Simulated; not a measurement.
# Ga4Se8Cd2, PBE: a self-consistent calculation at fixed positions

Program: an electronic-structure code (development build), plane waves with its own PAW datasets. The cell is strained, with displaced atoms. It was generated, and needn't be a real material.

## Input

Lengths are in Å, energies in eV and positions fractional. Keys for the starting density, mixing and convergence are left out.

```yaml
crystal:
  lattice:
    - [-2.700629, 7.858193, 5.078825]
    - [5.328692, -0.002603, -0.033473]
    - [2.695424, 2.635509, -5.1065]
  atoms:
    - { symbol: Ga, position: [0.372151, 0.255268, 0.872796] }
    - { symbol: Ga, position: [0.867869, 0.251177, 0.367429] }
    - { symbol: Se, position: [0.197088, 0.441693, 0.902552] }
    - { symbol: Se, position: [0.694354, 0.428536, 0.399082] }
    - { symbol: Se, position: [0.282193, 0.092436, 0.57767] }
    - { symbol: Se, position: [0.785613, 0.081815, 0.081353] }
    - { symbol: Se, position: [0.45995, 0.853797, 0.159273] }
    - { symbol: Se, position: [0.95467, 0.850759, 0.671569] }
    - { symbol: Se, position: [0.069694, 0.630991, 0.348664] }
    - { symbol: Se, position: [0.57286, 0.622886, 0.875605] }
    - { symbol: Ga, position: [0.255704, 0.490774, 0.262059] }
    - { symbol: Ga, position: [0.753076, 0.509793, 0.747744] }
    - { symbol: Cd, position: [0.999751, 0.99689, 0.994551] }
    - { symbol: Cd, position: [0.504346, 0.008219, 0.494944] }
kpoints:
  mp_grid: { grid: [2, 4, 3], shift: [0.0, 0.5, 0.0] }
magnetization:
  spin_polarized: false
scf:
  occupations: { method: fermi_dirac }
  lower_state_search: "off"
hamiltonian:
  pseudopotentials: { kind: paw }
  xc: pbe
basis:
  ecutwfc: 420
```

## Result

- Free energy: -75397.7496 eV per cell, -5385.5535 eV per atom (its zero depends on the PAW datasets)
- Energy extrapolated to zero smearing: -75397.7495 eV per cell
- Valence electrons: 220
- k-points at the start of the run: 12
- Spin: not polarised

Electrons near each atom are the smooth valence density's integral over a sphere (radii in Å: Ga 1.40, Se 1.40, Cd 1.40). The spheres may overlap, only waves up to 11 Å⁻¹ are summed, and the values aren't ionic charges.

| Atom | Electrons |
|---|---|
| Ga 1 | 12.48 |
| Ga 2 | 12.52 |
| Se 3 | 15.26 |
| Se 4 | 15.34 |
| Se 5 | 15.31 |
| Se 6 | 15.29 |
| Se 7 | 15.24 |
| Se 8 | 15.33 |
| Se 9 | 15.27 |
| Se 10 | 15.21 |
| Ga 11 | 12.52 |
| Ga 12 | 12.45 |
| Cd 13 | 19.17 |
| Cd 14 | 19.09 |

Long-wave Fourier components of the smooth valence density, as its integral over the cell times exp(-iG·r), in electrons:

| h k l | d, Å | Re | Im |
|---|---|---|---|
| 1 0 0 | 9.305 | -0.35 | 1.38 |
| 0 0 1 | 5.707 | 2.06 | -1.73 |
| 1 0 -1 | 5.082 | 4.54 | -1.52 |
| 1 -1 -1 | 4.744 | 7.64 | -7.30 |
| 0 1 0 | 4.695 | 6.76 | -6.09 |
| 1 0 1 | 4.672 | 8.86 | -6.86 |
| 2 0 0 | 4.652 | 4.78 | 8.90 |
| 0 1 1 | 4.639 | -1.50 | 4.10 |
| 1 -1 0 | 4.619 | 2.11 | -1.02 |
| 2 -1 -1 | 3.908 | 0.40 | -0.40 |
| 1 1 0 | 3.864 | -0.37 | 3.60 |
| 2 0 -1 | 3.785 | 4.07 | 0.81 |
| 2 -1 0 | 3.740 | 28.0 | -6.33 |
| 1 1 1 | 3.737 | 28.2 | -2.50 |

This state isn't known to be the ground state.
